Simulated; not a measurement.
# Sn2Lu2Ag2, r2SCAN: a self-consistent calculation at fixed positions

Program: an electronic-structure code (development build), plane waves with its own PAW datasets. The cell is strained, with displaced atoms. It was generated, and needn't be a real material.

## Input

Lengths are in Å, energies in eV and positions fractional. Keys for the starting density, mixing and convergence are left out.

```yaml
crystal:
  lattice:
    - [4.385572, 0.007029, 0.003084]
    - [-2.186698, 4.055728, -0.091243]
    - [0.004813, -0.161612, 7.167035]
  atoms:
    - { symbol: Sn, position: [0.368581, 0.676919, 0.277592] }
    - { symbol: Sn, position: [0.671283, 0.315544, 0.787766] }
    - { symbol: Lu, position: [0.03769, 0.018105, 0.999397] }
    - { symbol: Lu, position: [0.023049, 0.024328, 0.497766] }
    - { symbol: Ag, position: [0.334365, 0.684346, 0.685876] }
    - { symbol: Ag, position: [0.655043, 0.32534, 0.186194] }
kpoints:
  mp_grid: { grid: [5, 5, 3], shift: [0.5, 0.0, 0.5] }
magnetization:
  spin_polarized: false
scf:
  occupations: { method: methfessel_paxton, width: 0.0329 }
  lower_state_search: "off"
hamiltonian:
  pseudopotentials: { kind: paw }
  xc: r2scan
basis:
  ecutwfc: 500
```

## Result

- Free energy: -56775.2750 eV per cell, -9462.5458 eV per atom (its zero depends on the PAW datasets)
- Energy extrapolated to zero smearing: -56775.2749 eV per cell
- Valence electrons: 116
- k-points at the start of the run: 38
- Spin: not polarised

Electrons near each atom are the smooth valence density's integral over a sphere (radii in Å: Sn 1.40, Lu 1.40, Ag 1.40). The spheres may overlap, only waves up to 11 Å⁻¹ are summed, and the values aren't ionic charges.

| Atom | Electrons |
|---|---|
| Sn 1 | 12.54 |
| Sn 2 | 12.54 |
| Lu 3 | 22.91 |
| Lu 4 | 22.86 |
| Ag 5 | 18.32 |
| Ag 6 | 18.39 |

Long-wave Fourier components of the smooth valence density, as the integral over the cell of the density times exp(-iG·r), in electrons:

| h k l | d, Å | Re | Im |
|---|---|---|---|
| 0 0 1 | 7.162 | 0.76 | -0.41 |
| 0 1 0 | 4.056 | 17.9 | -5.11 |
| 1 0 0 | 3.863 | 11.1 | -6.49 |
| 1 -1 0 | 3.853 | 13.4 | -1.78 |
| 0 1 -1 | 3.599 | 6.47 | -13.8 |
| 0 0 2 | 3.581 | 0.73 | -12.2 |
| 0 1 1 | 3.464 | -7.11 | -11.6 |
| 1 0 -1 | 3.429 | -7.59 | 8.10 |
| 1 -1 1 | 3.425 | -6.31 | -18.5 |
| 1 0 1 | 3.372 | 6.44 | 12.8 |
| 1 -1 -1 | 3.362 | 5.72 | -10.8 |
| 0 1 -2 | 2.746 | 43.8 | -10.0 |
| 1 -1 2 | 2.653 | 46.2 | 3.85 |
| 1 0 -2 | 2.653 | 48.6 | -12.5 |

This state isn't known to be the ground state.
